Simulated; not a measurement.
# LaTlGa3, a composed functional +U: a self-consistent calculation at fixed positions

Program: an electronic-structure code (development build), plane waves with its own PAW datasets. The cell is a known structure type with other elements put in, at an estimated volume. It was generated, and needn't be a real material.

## Input

Lengths are in Å, energies in eV and positions fractional. Keys for the starting density, mixing and convergence are left out.

```yaml
crystal:
  lattice:
    - [0.0, 4.547809, 0.0]
    - [4.547809, 0.0, 0.0]
    - [2.273904, 2.273904, -5.546188]
  atoms:
    - { symbol: La, position: [0.1336, 0.1336, 0.7328] }
    - { symbol: Tl, position: [0.5204, 0.5204, 0.9592] }
    - { symbol: Ga, position: [0.8827, 0.3827, 0.2346] }
    - { symbol: Ga, position: [0.3827, 0.8827, 0.2346] }
    - { symbol: Ga, position: [0.7515, 0.7515, 0.497] }
kpoints:
  mp_grid: { grid: [4, 4, 3], shift: [0.5, 0.5, 0.0] }
magnetization:
  spin_polarized: false
scf:
  occupations: { method: fermi_dirac, width: 0.0454 }
  lower_state_search: "off"
hamiltonian:
  pseudopotentials: { kind: paw }
  xc: { exchange: { b88: 0.8, pbe: 0.2 }, correlation: vwn5 }
  hubbard:
    projectors: all-electron-ortho-atomic
    sites: [{ species: La, l: f, u_eff: 4.34 }]
basis:
  ecutwfc: 420
```

## Result

- Free energy: -29387.4034 eV per cell, -5877.4807 eV per atom (its zero depends on the PAW datasets)
- Energy extrapolated to zero smearing: -29387.3893 eV per cell
- Valence electrons: 63
- k-points at the start of the run: 16
- Spin: not polarised

Electrons near each atom are the smooth valence density's integral over a sphere (radii in Å: La 1.40, Tl 1.40, Ga 1.40). The spheres may overlap, only waves up to 11 Å⁻¹ are summed, and the values aren't ionic charges.

| Atom | Electrons |
|---|---|
| La 1 | 8.14 |
| Tl 2 | 11.61 |
| Ga 3 | 12.04 |
| Ga 4 | 12.04 |
| Ga 5 | 12.16 |

Eigenvalues of the Hubbard occupation matrices (for one spin):

- La 1 4f: 0.00 0.00 0.01 0.01 0.01 0.01 0.01

Long-wave Fourier components of the smooth valence density, as its integral over the cell times exp(-iG·r), in electrons:

| h k l | d, Å | Re | Im |
|---|---|---|---|
| 0 0 1 | 5.546 | 0.12 | -12.6 |
| 0 1 0 | 4.208 | -4.92 | 7.21 |
| 0 1 1 | 4.208 | -4.92 | -7.21 |
| 1 0 0 | 4.208 | -4.92 | 7.21 |
| 1 0 1 | 4.208 | -4.92 | -7.21 |
| 1 -1 0 | 3.216 | 2.36 | 0.00 |
| 1 1 1 | 3.216 | 2.34 | 0.00 |
| 0 1 2 | 2.869 | -9.34 | 8.55 |
| 1 0 2 | 2.869 | -9.34 | 8.55 |
| 0 1 -1 | 2.869 | -9.34 | -8.54 |
| 1 0 -1 | 2.869 | -9.34 | -8.54 |
| 1 1 2 | 2.782 | -4.63 | 22.3 |
| 1 -1 1 | 2.782 | -4.63 | 22.3 |
| 1 -1 -1 | 2.782 | -4.63 | -22.3 |

This state isn't known to be the ground state.
